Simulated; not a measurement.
# Cr2O2Cl2, r2SCANh: a self-consistent calculation at fixed positions

Program: an electronic-structure code (development build), plane waves with its own PAW datasets. The cell is a known structure type with other elements put in, at an estimated volume. It was generated, and needn't be a real material.

## Input

Lengths are in Å, energies in eV and positions fractional. Keys for the starting density, mixing and convergence are left out.

```yaml
crystal:
  lattice:
    - [3.74149508, 0.0, 0.0]
    - [0.0, 7.93196925, 0.0]
    - [0.0, 0.0, 3.29251599]
  atoms:
    - { symbol: Cr, position: [0.0, 0.097, 0.5] }
    - { symbol: Cr, position: [0.5, 0.903, 0.0] }
    - { symbol: O, position: [0.0, 0.917, 0.0] }
    - { symbol: O, position: [0.5, 0.083, 0.5] }
    - { symbol: Cl, position: [0.0, 0.305, 0.0] }
    - { symbol: Cl, position: [0.5, 0.695, 0.5] }
kpoints:
  mp_grid: { grid: [3, 2, 4], shift: [0, 0, 0] }
magnetization:
  spin_polarized: false
scf:
  occupations: { method: fermi_dirac, width: 0.0721 }
hamiltonian:
  pseudopotentials: { kind: paw }
  xc: r2scanh
basis:
  ecutwfc: 500
```

## Result

The hybrid ran on the mesh above. Its free energy and density were then corrected to a 5×3×6 mesh, by adding the change that an r2SCAN run showed between the two meshes.

- Free energy: -10069.2358 eV per cell, -1678.2060 eV per atom (its zero depends on the PAW datasets)
- Valence electrons: 54
- k-points at the start of the run: 12
- Spin: not polarised

Electrons near each atom are the smooth valence density's integral over a sphere (radii in Å: Cr 1.40, O 0.95, Cl 1.28). The spheres may overlap, only waves up to 11 Å⁻¹ are summed, and the values aren't ionic charges.

| Atom | Electrons |
|---|---|
| Cr 1 | 13.97 |
| Cr 2 | 13.97 |
| O 3 | 5.76 |
| O 4 | 5.76 |
| Cl 5 | 6.27 |
| Cl 6 | 6.27 |

Long-wave Fourier components of the smooth valence density, as its integral over the cell times exp(-iG·r), in electrons:

| h k l | d, Å | Re | Im |
|---|---|---|---|
| 0 1 0 | 7.932 | 26.9 | 0.00 |
| 0 2 0 | 3.966 | 5.10 | 0.00 |
| 1 1 0 | 3.384 | 0.00 | -14.3 |
| 1 -1 0 | 3.384 | 0.00 | 14.3 |
| 0 1 1 | 3.041 | 0.00 | 8.37 |
| 0 1 -1 | 3.041 | 0.00 | 8.37 |
| 1 2 0 | 2.721 | 0.00 | -5.47 |
| 1 -2 0 | 2.721 | 0.00 | 5.47 |
| 0 3 0 | 2.644 | 0.52 | 0.00 |
| 0 2 1 | 2.533 | 0.00 | 25.4 |
| 0 2 -1 | 2.533 | 0.00 | 25.4 |
| 1 0 1 | 2.472 | -3.48 | 0.00 |
| 1 0 -1 | 2.472 | -3.48 | 0.00 |
| 1 1 1 | 2.360 | -7.82 | 0.00 |

This state isn't known to be the ground state.
